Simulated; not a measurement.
# Rb3AuO, PBE: a self-consistent calculation at fixed positions

Program: an electronic-structure code (development build), plane waves with its own PAW datasets. The cell matches entry 1510260 of the Crystallography Open Database, at 1.046 times its volume per atom.

## Input

Lengths are in Å, energies in eV and positions fractional. Keys for the starting density, mixing and convergence are left out.

```yaml
crystal:
  lattice:
    - [5.584518, 0.0, 0.0]
    - [0.0, 5.584518, 0.0]
    - [0.0, 0.0, 5.584518]
  atoms:
    - { symbol: Rb, position: [0.5, 0.5, 0.0] }
    - { symbol: Rb, position: [0.0, 0.5, 0.5] }
    - { symbol: Rb, position: [0.5, 0.0, 0.5] }
    - { symbol: Au, position: [0.0, 0.0, 0.0] }
    - { symbol: O, position: [0.5, 0.5, 0.5] }
kpoints:
  mp_grid: { grid: [3, 3, 3], shift: [0.0, 0.0, 0.0] }
magnetization:
  spin_polarized: false
scf:
  occupations: { method: fermi_dirac }
  lower_state_search: "off"
hamiltonian:
  pseudopotentials: { kind: paw }
  xc: pbe
basis:
  ecutwfc: 420
```

## Result

- Free energy: -23519.7086 eV per cell, -4703.9417 eV per atom (its zero depends on the PAW datasets)
- Energy extrapolated to zero smearing: -23519.6967 eV per cell
- Valence electrons: 52
- k-points at the start of the run: 4
- Spin: not polarised

Electrons near each atom are the smooth valence density's integral over a sphere (radii in Å: Rb 1.40, Au 1.40, O 0.95). The spheres may overlap, only waves up to 11 Å⁻¹ are summed, and the values aren't ionic charges.

| Atom | Electrons |
|---|---|
| Rb 1 | 7.48 |
| Rb 2 | 7.48 |
| Rb 3 | 7.48 |
| Au 4 | 17.75 |
| O 5 | 5.51 |

Long-wave Fourier components of the smooth valence density, as its integral over the cell times exp(-iG·r), in electrons:

| h k l | d, Å | Re | Im |
|---|---|---|---|
| 0 0 1 | 5.585 | 3.62 | 0.00 |
| 0 1 0 | 5.585 | 3.62 | 0.00 |
| 1 0 0 | 5.585 | 3.62 | 0.00 |
| 0 1 1 | 3.949 | 14.3 | 0.00 |
| 0 1 -1 | 3.949 | 14.3 | 0.00 |
| 1 0 1 | 3.949 | 14.3 | 0.00 |
| 1 0 -1 | 3.949 | 14.3 | 0.00 |
| 1 1 0 | 3.949 | 14.3 | 0.00 |
| 1 -1 0 | 3.949 | 14.3 | 0.00 |
| 1 1 1 | 3.224 | 21.4 | 0.00 |
| 1 1 -1 | 3.224 | 21.4 | 0.00 |
| 1 -1 1 | 3.224 | 21.4 | 0.00 |
| 1 -1 -1 | 3.224 | 21.4 | 0.00 |
| 0 0 2 | 2.792 | 26.7 | 0.00 |

This state isn't known to be the ground state.
